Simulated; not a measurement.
# S6Sb2Cl2H4, a composed functional: a self-consistent calculation at fixed positions

Program: an electronic-structure code (development build), plane waves with its own PAW datasets. The cell is a known structure type with other elements put in, then strained and with its atoms displaced. It was generated, and needn't be a real material.

## Input

Lengths are in Å, energies in eV and positions fractional. Keys for the starting density, mixing and convergence are left out.

```yaml
crystal:
  lattice:
    - [6.986064, 0.16529, 0.07575]
    - [0.085125, 3.840769, -0.075649]
    - [-2.118584, -0.252014, 9.485317]
  atoms:
    - { symbol: S, position: [0.04279, 0.220467, 0.152594] }
    - { symbol: S, position: [0.968307, 0.732624, 0.853707] }
    - { symbol: Sb, position: [0.051576, 0.22772, 0.405699] }
    - { symbol: Sb, position: [0.939137, 0.743381, 0.595456] }
    - { symbol: S, position: [0.6752, 0.238464, 0.580415] }
    - { symbol: S, position: [0.330367, 0.728226, 0.42096] }
    - { symbol: S, position: [0.197552, 0.208589, 0.642114] }
    - { symbol: S, position: [0.803947, 0.728383, 0.337676] }
    - { symbol: Cl, position: [0.598679, 0.24417, 0.901303] }
    - { symbol: Cl, position: [0.391007, 0.730309, 0.096567] }
    - { symbol: H, position: [0.549953, 0.260259, 0.340969] }
    - { symbol: H, position: [0.475654, 0.78678, 0.6542] }
    - { symbol: H, position: [0.174055, 0.21635, 0.91499] }
    - { symbol: H, position: [0.78377, 0.719748, 0.065094] }
kpoints:
  mp_grid: { grid: [3, 5, 2], shift: [0.0, 0.5, 0.0] }
magnetization:
  spin_polarized: false
scf:
  occupations: { method: cold, width: 0.0579 }
  lower_state_search: "off"
hamiltonian:
  pseudopotentials: { kind: paw }
  xc: { exchange: { rpbe: 0.17, b88: 0.83 }, correlation: pbesol }
basis:
  ecutwfc: 420
```

## Result

- Free energy: -20697.1558 eV per cell, -1478.3683 eV per atom (its zero depends on the PAW datasets)
- Energy extrapolated to zero smearing: -20697.1557 eV per cell
- Valence electrons: 84
- k-points at the start of the run: 16
- Spin: not polarised

Electrons near each atom are the smooth valence density's integral over a sphere (radii in Å: S 1.32, Sb 1.40, Cl 1.28, H 0.66). The spheres may overlap, only waves up to 11 Å⁻¹ are summed, and the values aren't ionic charges.

| Atom | Electrons |
|---|---|
| S 1 | 5.01 |
| S 2 | 5.00 |
| Sb 3 | 13.34 |
| Sb 4 | 13.27 |
| S 5 | 5.12 |
| S 6 | 5.08 |
| S 7 | 5.36 |
| S 8 | 5.27 |
| Cl 9 | 5.98 |
| Cl 10 | 5.97 |
| H 11 | 0.40 |
| H 12 | 0.41 |
| H 13 | 0.38 |
| H 14 | 0.36 |

Long-wave Fourier components of the smooth valence density, as its integral over the cell times exp(-iG·r), in electrons:

| h k l | d, Å | Re | Im |
|---|---|---|---|
| 0 0 1 | 9.502 | -21.1 | -0.25 |
| 1 0 0 | 6.831 | 22.1 | 0.33 |
| 1 0 -1 | 6.183 | -11.8 | -0.24 |
| 1 0 1 | 5.073 | -23.6 | -0.76 |
| 0 0 2 | 4.751 | 11.8 | -0.18 |
| 1 0 -2 | 4.342 | 1.26 | -0.75 |
| 0 1 0 | 3.835 | 1.21 | 0.12 |
| 0 1 -1 | 3.609 | 2.40 | 0.18 |
| 1 0 2 | 3.571 | 0.71 | -0.40 |
| 0 1 1 | 3.506 | -4.69 | 0.63 |
| 2 0 -1 | 3.449 | -3.53 | -0.94 |
| 2 0 0 | 3.416 | 14.3 | 0.37 |
| 1 1 0 | 3.397 | -2.62 | -1.22 |
| 1 1 -1 | 3.350 | 22.2 | 3.00 |

This state isn't known to be the ground state.
